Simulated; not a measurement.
# CoH3, HSE06: a self-consistent calculation at fixed positions

Program: an electronic-structure code (development build), plane waves with its own PAW datasets. The system is an isolated atom, molecule or cluster in a periodic box.

## Input

Lengths are in Å, energies in eV and positions fractional. Keys for the starting density, mixing and convergence are left out.

```yaml
crystal:
  lattice:
    - [9.291042, 0.0, 0.0]
    - [0.0, 10.953917, 0.0]
    - [0.0, 0.0, 10.921622]
  atoms:
    - { symbol: Co, position: [0.498057964, 0.490063048, 0.527457871] }
    - { symbol: H, position: [0.453381464, 0.384555254, 0.614307611] }
    - { symbol: H, position: [0.503594451, 0.457539444, 0.385692389] }
    - { symbol: H, position: [0.546618536, 0.615444746, 0.571962871] }
kpoints:
  mp_grid: { grid: [1, 1, 1], shift: [0, 0, 0] }
magnetization:
  spin_polarized: false
scf:
  occupations: { method: methfessel_paxton, width: 0.0276 }
hamiltonian:
  pseudopotentials: { kind: paw }
  xc: hse06
basis:
  ecutwfc: 420
```

## Result

- Free energy: -5165.8676 eV per cell, -1291.4669 eV per atom (its zero depends on the PAW datasets)
- Valence electrons: 20
- k-points at the start of the run: 1
- Spin: not polarised

Electrons near each atom are the smooth valence density's integral over a sphere (radii in Å: Co 1.39, H 0.66). The spheres may overlap, only waves up to 11 Å⁻¹ are summed, and the values aren't ionic charges.

| Atom | Electrons |
|---|---|
| Co 1 | 16.57 |
| H 2 | 0.64 |
| H 3 | 0.62 |
| H 4 | 0.66 |

Long-wave Fourier components of the smooth valence density, as its integral over the cell times exp(-iG·r), in electrons:

| h k l | d, Å | Re | Im |
|---|---|---|---|
| 0 1 0 | 10.954 | -18.9 | -1.33 |
| 0 0 1 | 10.922 | -18.6 | 3.25 |
| 1 0 0 | 9.291 | -19.1 | -0.09 |
| 0 1 1 | 7.734 | 17.8 | -1.80 |
| 0 1 -1 | 7.734 | 17.5 | 4.02 |
| 1 1 0 | 7.085 | 17.7 | 1.38 |
| 1 -1 0 | 7.085 | 18.4 | -1.18 |
| 1 0 1 | 7.077 | 17.9 | -3.03 |
| 1 0 -1 | 7.077 | 17.7 | 3.15 |
| 1 1 1 | 5.944 | -16.9 | 1.42 |
| 1 1 -1 | 5.944 | -16.5 | -3.74 |
| 1 -1 1 | 5.944 | -17.2 | 3.98 |
| 1 -1 -1 | 5.944 | -17.3 | -1.99 |
| 0 2 0 | 5.477 | 16.1 | 2.41 |

A later search on this cell and these settings reached a state 77 meV per atom lower, so the state above isn't the ground state.
